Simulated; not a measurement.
# Cu4Pb2O4, a composed functional +U: a self-consistent calculation at fixed positions

Program: an electronic-structure code (development build), plane waves with its own PAW datasets. The cell is strained, with displaced atoms. It was generated, and needn't be a real material.

## Input

Lengths are in Å, energies in eV and positions fractional. Keys for the starting density, mixing and convergence are left out.

```yaml
crystal:
  lattice:
    - [4.259208, 4.236926, 0.010645]
    - [4.231466, -4.209408, -0.030595]
    - [4.216475, -0.008389, -4.512909]
  atoms:
    - { symbol: Cu, position: [0.011294, 0.992129, 0.006232] }
    - { symbol: Cu, position: [0.982846, 0.023642, 0.494387] }
    - { symbol: Pb, position: [0.372373, 0.620555, 0.743723] }
    - { symbol: Pb, position: [0.618218, 0.384572, 0.236501] }
    - { symbol: O, position: [0.355936, 0.020238, 0.765882] }
    - { symbol: O, position: [0.990156, 0.646361, 0.694047] }
    - { symbol: O, position: [0.650529, 0.990133, 0.214367] }
    - { symbol: O, position: [0.002798, 0.344999, 0.28361] }
    - { symbol: Cu, position: [0.487513, 0.997733, 0.007282] }
    - { symbol: Cu, position: [0.989089, 0.508649, 0.495906] }
kpoints:
  mp_grid: { grid: [4, 4, 4], shift: [0.5, 0.5, 0.0] }
magnetization:
  spin_polarized: false
scf:
  occupations: { method: fermi_dirac }
  lower_state_search: "off"
hamiltonian:
  pseudopotentials: { kind: paw }
  xc:
    exchange: { pbe: { weight: 1.0, kappa: 1.244, mu: 0.1493 } }
    correlation: lda
  hubbard:
    projectors: all-electron-ortho-atomic
    sites: [{ species: Cu, l: d, u_eff: 2.42 }]
basis:
  ecutwfc: 420
```

## Result

- Free energy: -52565.9581 eV per cell, -5256.5958 eV per atom (its zero depends on the PAW datasets)
- Energy extrapolated to zero smearing: -52565.9575 eV per cell
- Valence electrons: 128
- k-points at the start of the run: 32
- Spin: not polarised

Electrons near each atom are the smooth valence density's integral over a sphere (radii in Å: Cu 1.40, Pb 1.40, O 0.95). The spheres may overlap, only waves up to 11 Å⁻¹ are summed, and the values aren't ionic charges.

| Atom | Electrons |
|---|---|
| Cu 1 | 18.95 |
| Cu 2 | 19.29 |
| Pb 3 | 11.85 |
| Pb 4 | 11.86 |
| O 5 | 5.65 |
| O 6 | 5.66 |
| O 7 | 5.62 |
| O 8 | 5.74 |
| Cu 9 | 18.66 |
| Cu 10 | 18.97 |

Eigenvalues of the Hubbard occupation matrices (for one spin):

- Cu 1 3d: 0.88 0.99 0.99 1.00 1.00
- Cu 2 3d: 0.86 0.99 0.99 0.99 1.00
- Cu 9 3d: 0.89 0.99 0.99 1.00 1.00
- Cu 10 3d: 0.87 0.99 0.99 0.99 1.00

Long-wave Fourier components of the smooth valence density, as the integral over the cell of the density times exp(-iG·r), in electrons:

| h k l | d, Å | Re | Im |
|---|---|---|---|
| 1 0 0 | 5.020 | 23.0 | 0.39 |
| 0 1 1 | 4.984 | 15.5 | -0.19 |
| 1 0 1 | 4.975 | -15.3 | -5.13 |
| 0 1 0 | 4.966 | 22.6 | -0.78 |
| 0 0 1 | 4.503 | -0.78 | -2.51 |
| 1 1 1 | 4.245 | 0.23 | -1.72 |
| 1 -1 0 | 4.223 | -10.6 | -0.86 |
| 1 -1 -1 | 3.095 | 1.36 | -4.00 |
| 1 1 0 | 3.095 | 3.64 | -2.24 |
| 1 1 2 | 3.083 | 1.01 | -1.94 |
| 1 -1 1 | 3.065 | 0.69 | -5.23 |
| 2 0 1 | 3.004 | -26.6 | -9.35 |
| 0 2 1 | 2.984 | 27.3 | 7.15 |
| 1 0 -1 | 2.696 | -46.2 | -2.72 |

This state isn't known to be the ground state.
